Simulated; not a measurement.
# O6Ti2Co2, PBE +U: a self-consistent calculation at fixed positions

Program: an electronic-structure code (development build), plane waves with its own PAW datasets. The cell is a slab in vacuum. It was generated, and needn't be a real material.

## Input

Lengths are in Å, energies in eV and positions fractional. Keys for the starting density, mixing and convergence are left out.

```yaml
crystal:
  lattice:
    - [5.574472, 0.0, 0.0]
    - [-2.353725, 4.488497, 0.0]
    - [0.0, 0.0, 20.74126985]
  atoms:
    - { symbol: O, position: [0.673916, 0.432442, 0.42540163] }
    - { symbol: O, position: [0.788884, 0.073917, 0.51048221] }
    - { symbol: O, position: [0.883833, 0.518797, 0.59018903] }
    - { symbol: O, position: [0.54123, 0.238635, 0.54272546] }
    - { symbol: O, position: [0.441888, 0.603372, 0.45578975] }
    - { symbol: O, position: [0.600291, 0.787719, 0.58557028] }
    - { symbol: Ti, position: [0.524147, 0.051699, 0.45127331], spin: 1.0 }
    - { symbol: Ti, position: [0.700152, 0.626112, 0.51398924], spin: 1.0 }
    - { symbol: Co, position: [0.066408, 0.327757, 0.40981097], spin: 3.0 }
    - { symbol: Co, position: [0.157404, 0.361951, 0.55570529], spin: 3.0 }
kpoints:
  mp_grid: { grid: [4, 4, 1], shift: [0.5, 0.5, 0.0] }
magnetization:
  spin_polarized: true
scf:
  occupations: { method: fermi_dirac }
hamiltonian:
  pseudopotentials: { kind: paw }
  xc: pbe
  hubbard:
    projectors: all-electron-ortho-atomic
    sites:
      - { species: Co, l: d, u_eff: 1.82 }
      - { species: Ti, l: d, u_eff: 3.96 }
efield:
  axis: 3
  dipole_correction: true
basis:
  ecutwfc: 420
```

## Result

- Free energy: -18639.2271 eV per cell, -1863.9227 eV per atom (its zero depends on the PAW datasets)
- Energy extrapolated to zero smearing: -18639.2160 eV per cell
- Valence electrons: 94
- k-points at the start of the run: 8
- Spin: collinear
- Total spin moment of the cell: about 4.0 μB

Electrons near each atom are the smooth valence density's integral over a sphere (radii in Å: O 0.95, Ti 1.40, Co 1.39). The spheres may overlap, only waves up to 11 Å⁻¹ are summed, and the values aren't ionic charges. The spin moments are the program's own, from other spheres that don't overlap.

| Atom | Electrons | Spin moment, μB |
|---|---|---|
| O 1 | 5.70 | -0.04 |
| O 2 | 5.67 | -0.08 |
| O 3 | 5.39 | -0.57 |
| O 4 | 5.61 | -0.20 |
| O 5 | 5.73 | 0.02 |
| O 6 | 5.43 | -0.54 |
| Ti 7 | 11.66 | 0.45 |
| Ti 8 | 12.11 | 0.07 |
| Co 9 | 15.98 | 1.82 |
| Co 10 | 15.83 | 2.43 |

Long-wave Fourier components of the smooth valence density, as the integral over the cell of the density times exp(-iG·r), in electrons:

| h k l | d, Å | Re | Im |
|---|---|---|---|
| 0 0 1 | 20.741 | -86.0 | -1.78 |
| 0 0 2 | 10.371 | 64.4 | 2.35 |
| 0 0 3 | 6.914 | -35.7 | -1.04 |
| 0 0 4 | 5.185 | 7.42 | -2.00 |
| 1 0 0 | 4.937 | -2.56 | 8.70 |
| 1 0 1 | 4.803 | 2.07 | -9.49 |
| 1 0 -1 | 4.803 | 5.94 | -7.67 |
| 1 -1 0 | 4.529 | 0.87 | 23.0 |
| 0 1 0 | 4.489 | -22.1 | -21.2 |
| 1 0 2 | 4.458 | -4.99 | 8.77 |
| 1 0 -2 | 4.458 | -10.4 | 7.87 |
| 1 -1 1 | 4.425 | 1.03 | -17.5 |
| 1 -1 -1 | 4.425 | -3.75 | -23.4 |
| 0 1 1 | 4.387 | 13.2 | 17.9 |

This state isn't known to be the ground state.
